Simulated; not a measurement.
# B2Tb, a composed functional: a self-consistent calculation at fixed positions

Program: an electronic-structure code (development build), plane waves with its own PAW datasets. The cell is a known structure type with other elements put in, then strained and with its atoms displaced. It was generated, and needn't be a real material.

## Input

Lengths are in Å, energies in eV and positions fractional. Keys for the starting density, mixing and convergence are left out.

```yaml
crystal:
  lattice:
    - [3.245561, -0.013981, 0.018212]
    - [-1.634888, 3.002485, -0.042017]
    - [0.019635, -0.040971, 3.695171]
  atoms:
    - { symbol: B, position: [0.273748, 0.651572, 0.533684] }
    - { symbol: B, position: [0.669006, 0.388953, 0.545656] }
    - { symbol: Tb, position: [0.004646, 0.009635, 0.025472] }
kpoints:
  mp_grid: { grid: [6, 6, 5], shift: [0.0, 0.0, 0.5] }
magnetization:
  spin_polarized: false
scf:
  occupations: { method: fermi_dirac }
  lower_state_search: "off"
hamiltonian:
  pseudopotentials: { kind: paw }
  xc:
    exchange: { pbe: { weight: 1.0, kappa: 1.163, mu: 0.1715 } }
    correlation: pbesol
basis:
  ecutwfc: 420
```

## Result

- Free energy: -10208.4998 eV per cell, -3402.8333 eV per atom (its zero depends on the PAW datasets)
- Energy extrapolated to zero smearing: -10208.1547 eV per cell
- Valence electrons: 25
- k-points at the start of the run: 92
- Spin: not polarised

Electrons near each atom are the smooth valence density's integral over a sphere (radii in Å: B 1.15, Tb 1.40). The spheres may overlap, only waves up to 11 Å⁻¹ are summed, and the values aren't ionic charges.

| Atom | Electrons |
|---|---|
| B 1 | 2.98 |
| B 2 | 2.98 |
| Tb 3 | 17.15 |

Long-wave Fourier components of the smooth valence density, as the integral over the cell of the density times exp(-iG·r), in electrons:

| h k l | d, Å | Re | Im |
|---|---|---|---|
| 0 0 1 | 3.694 | 9.73 | -1.22 |
| 0 1 0 | 2.995 | 9.64 | -0.45 |
| 1 -1 0 | 2.863 | 10.0 | -0.05 |
| 1 0 0 | 2.844 | 10.4 | -0.48 |
| 0 1 -1 | 2.352 | 10.4 | 1.06 |
| 0 1 1 | 2.302 | 9.91 | -2.42 |
| 1 -1 1 | 2.285 | 9.75 | -1.10 |
| 1 0 -1 | 2.255 | 9.25 | 1.39 |
| 1 0 1 | 2.252 | 9.10 | -1.69 |
| 1 -1 -1 | 2.241 | 9.19 | 2.04 |
| 0 0 2 | 1.847 | 6.96 | -2.44 |
| 1 -2 0 | 1.707 | 6.28 | 0.72 |
| 1 1 0 | 1.694 | 6.13 | -0.50 |
| 2 -1 0 | 1.623 | 5.50 | 0.06 |

This state isn't known to be the ground state. Spin polarisation was switched off, and a magnetic state may lie much lower.
